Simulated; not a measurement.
# Te8Nb2, BLYP: a self-consistent calculation at fixed positions

Program: an electronic-structure code (development build), plane waves with its own PAW datasets. The cell matches entry 2300522 of the Crystallography Open Database, at 1.044 times its volume per atom.

## Input

Lengths are in Å, energies in eV and positions fractional. Keys for the starting density, mixing and convergence are left out.

```yaml
crystal:
  lattice:
    - [6.45362703, 0.0, 0.0]
    - [0.0, 6.45362703, 0.0]
    - [0.0, 0.0, 6.93590418]
  atoms:
    - { symbol: Te, position: [0.23566, 0.0916, 0.0] }
    - { symbol: Te, position: [0.9084, 0.23566, 0.0] }
    - { symbol: Te, position: [0.76434, 0.9084, 0.0] }
    - { symbol: Te, position: [0.0916, 0.76434, 0.0] }
    - { symbol: Te, position: [0.23566, 0.9084, 0.5] }
    - { symbol: Te, position: [0.9084, 0.76434, 0.5] }
    - { symbol: Te, position: [0.76434, 0.0916, 0.5] }
    - { symbol: Te, position: [0.0916, 0.23566, 0.5] }
    - { symbol: Nb, position: [0.0, 0.0, 0.25] }
    - { symbol: Nb, position: [0.0, 0.0, 0.75] }
kpoints:
  mp_grid: { grid: [3, 3, 3], shift: [0.5, 0.5, 0.5] }
magnetization:
  spin_polarized: false
scf:
  occupations: { method: fermi_dirac }
  lower_state_search: "off"
hamiltonian:
  pseudopotentials: { kind: paw }
  xc: blyp
basis:
  ecutwfc: 420
```

## Result

- Free energy: -65064.8338 eV per cell, -6506.4834 eV per atom (its zero depends on the PAW datasets)
- Energy extrapolated to zero smearing: -65064.7507 eV per cell
- Valence electrons: 154
- k-points at the start of the run: 6
- Spin: not polarised

Electrons near each atom are the smooth valence density's integral over a sphere (radii in Å: Te 1.40, Nb 1.40). The spheres may overlap, only waves up to 11 Å⁻¹ are summed, and the values aren't ionic charges.

| Atom | Electrons |
|---|---|
| Te 1 | 15.16 |
| Te 2 | 15.16 |
| Te 3 | 15.16 |
| Te 4 | 15.16 |
| Te 5 | 15.16 |
| Te 6 | 15.16 |
| Te 7 | 15.16 |
| Te 8 | 15.16 |
| Nb 9 | 13.64 |
| Nb 10 | 13.64 |

Long-wave Fourier components of the smooth valence density, as its integral over the cell times exp(-iG·r), in electrons:

| h k l | d, Å | Re | Im |
|---|---|---|---|
| 0 1 0 | 6.454 | 74.3 | 0.00 |
| 1 0 0 | 6.454 | 74.3 | 0.00 |
| 1 1 0 | 4.563 | 27.1 | 0.00 |
| 1 -1 0 | 4.563 | 27.1 | 0.00 |
| 0 0 2 | 3.468 | 68.1 | 0.00 |
| 0 2 0 | 3.227 | -7.62 | 0.00 |
| 2 0 0 | 3.227 | -7.62 | 0.00 |
| 0 1 2 | 3.055 | 21.0 | 0.00 |
| 0 1 -2 | 3.055 | 21.0 | 0.00 |
| 1 0 2 | 3.055 | 21.0 | 0.00 |
| 1 0 -2 | 3.055 | 21.0 | 0.00 |
| 1 2 0 | 2.886 | -15.0 | 0.00 |
| 1 -2 0 | 2.886 | -15.0 | 0.00 |
| 2 1 0 | 2.886 | -15.0 | 0.00 |

This state isn't known to be the ground state.
